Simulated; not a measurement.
# Se6Sr, PBE: a self-consistent calculation at fixed positions

Program: an electronic-structure code (development build), plane waves with its own PAW datasets. The system is an isolated atom, molecule or cluster in a periodic box.

## Input

Lengths are in Å, energies in eV and positions fractional. Keys for the starting density, mixing and convergence are left out.

```yaml
crystal:
  lattice:
    - [15.331441, 0.0, 0.0]
    - [0.0, 15.331441, 0.0]
    - [0.0, 0.0, 15.331441]
  atoms:
    - { symbol: Se, position: [0.5, 0.5, 0.301761963] }
    - { symbol: Se, position: [0.5, 0.301761963, 0.5] }
    - { symbol: Se, position: [0.698238037, 0.5, 0.5] }
    - { symbol: Se, position: [0.301761963, 0.5, 0.5] }
    - { symbol: Se, position: [0.5, 0.698238037, 0.5] }
    - { symbol: Se, position: [0.5, 0.5, 0.698238037] }
    - { symbol: Sr, position: [0.5, 0.5, 0.5] }
kpoints:
  mp_grid: { grid: [1, 1, 1], shift: [0.0, 0.0, 0.0] }
magnetization:
  spin_polarized: false
scf:
  occupations: { method: gaussian, width: 0.1033 }
  lower_state_search: "off"
hamiltonian:
  pseudopotentials: { kind: paw }
  xc: pbe
basis:
  ecutwfc: 420
```

## Result

- Free energy: -36348.7096 eV per cell, -5192.6728 eV per atom (its zero depends on the PAW datasets)
- Energy extrapolated to zero smearing: -36348.6013 eV per cell
- Valence electrons: 106
- k-points at the start of the run: 1
- Spin: not polarised

Electrons near each atom are the smooth valence density's integral over a sphere (radii in Å: Se 1.40, Sr 1.40). The spheres may overlap, only waves up to 11 Å⁻¹ are summed, and the values aren't ionic charges.

| Atom | Electrons |
|---|---|
| Se 1 | 14.54 |
| Se 2 | 14.54 |
| Se 3 | 14.54 |
| Se 4 | 14.54 |
| Se 5 | 14.54 |
| Se 6 | 14.54 |
| Sr 7 | 8.09 |

Long-wave Fourier components of the smooth valence density, as its integral over the cell times exp(-iG·r), in electrons:

| h k l | d, Å | Re | Im |
|---|---|---|---|
| 0 0 1 | 15.331 | -82.4 | 0.00 |
| 0 1 0 | 15.331 | -82.4 | 0.00 |
| 1 0 0 | 15.331 | -82.4 | 0.00 |
| 0 1 1 | 10.841 | 59.8 | 0.00 |
| 0 1 -1 | 10.841 | 59.8 | 0.00 |
| 1 0 1 | 10.841 | 59.8 | 0.00 |
| 1 0 -1 | 10.841 | 59.8 | 0.00 |
| 1 1 0 | 10.841 | 59.8 | 0.00 |
| 1 -1 0 | 10.841 | 59.8 | 0.00 |
| 1 1 1 | 8.852 | -37.9 | 0.00 |
| 1 1 -1 | 8.852 | -37.9 | 0.00 |
| 1 -1 1 | 8.852 | -37.9 | 0.00 |
| 1 -1 -1 | 8.852 | -37.9 | 0.00 |
| 0 0 2 | 7.666 | 44.4 | 0.00 |

This state isn't known to be the ground state.
